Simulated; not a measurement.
# AuSb4La2, PBE: a self-consistent calculation at fixed positions

Program: an electronic-structure code (development build), plane waves with its own PAW datasets. The cell is a crystal's, with a point defect. It was generated, and needn't be a real material.

## Input

Lengths are in Å, energies in eV and positions fractional. Keys for the starting density, mixing and convergence are left out.

```yaml
crystal:
  lattice:
    - [4.474447, 0.000254, 0.033108]
    - [0.000254, 4.517747, 0.068811]
    - [0.07786, 0.161822, 10.548901]
  atoms:
    - { symbol: Au, position: [0.223023, 0.779252, 0.019667] }
    - { symbol: Sb, position: [0.260875, 0.271675, 0.210643] }
    - { symbol: Sb, position: [0.850587, 0.758135, 0.815204] }
    - { symbol: La, position: [0.303145, 0.251586, 0.798622] }
    - { symbol: La, position: [0.745829, 0.751459, 0.222953] }
    - { symbol: Sb, position: [0.698844, 0.251931, 0.472959] }
    - { symbol: Sb, position: [0.25612, 0.71951, 0.546685] }
kpoints:
  mp_grid: { grid: [4, 4, 2], shift: [0.5, 0.5, 0.0] }
magnetization:
  spin_polarized: false
scf:
  occupations: { method: gaussian, width: 0.0302 }
  lower_state_search: "off"
hamiltonian:
  pseudopotentials: { kind: paw }
  xc: pbe
basis:
  ecutwfc: 420
```

## Result

- Free energy: -51591.6241 eV per cell, -7370.2320 eV per atom (its zero depends on the PAW datasets)
- Energy extrapolated to zero smearing: -51591.6237 eV per cell
- Valence electrons: 101
- k-points at the start of the run: 16
- Spin: not polarised

Electrons near each atom are the smooth valence density's integral over a sphere (radii in Å: Au 1.40, Sb 1.40, La 1.40). The spheres may overlap, only waves up to 11 Å⁻¹ are summed, and the values aren't ionic charges.

| Atom | Electrons |
|---|---|
| Au 1 | 17.87 |
| Sb 2 | 13.17 |
| Sb 3 | 13.21 |
| La 4 | 8.23 |
| La 5 | 8.24 |
| Sb 6 | 12.97 |
| Sb 7 | 12.97 |

Long-wave Fourier components of the smooth valence density, as its integral over the cell times exp(-iG·r), in electrons:

| h k l | d, Å | Re | Im |
|---|---|---|---|
| 0 0 1 | 10.544 | 4.29 | -1.60 |
| 0 0 2 | 5.272 | 4.75 | -1.66 |
| 0 1 0 | 4.516 | -0.56 | 14.8 |
| 1 0 0 | 4.474 | 2.22 | -17.3 |
| 0 1 1 | 4.198 | -7.51 | 16.7 |
| 1 0 1 | 4.141 | 3.87 | -8.69 |
| 0 1 -1 | 4.106 | 16.8 | 14.6 |
| 1 0 -1 | 4.097 | 12.3 | -18.9 |
| 0 0 3 | 3.515 | -25.5 | 3.39 |
| 0 1 2 | 3.483 | 5.94 | 14.0 |
| 1 0 2 | 3.436 | -20.9 | -7.07 |
| 1 0 -2 | 3.387 | 14.7 | -11.7 |
| 0 1 -2 | 3.379 | -2.74 | 11.0 |
| 1 -1 0 | 3.179 | -3.91 | -10.8 |

This state isn't known to be the ground state.
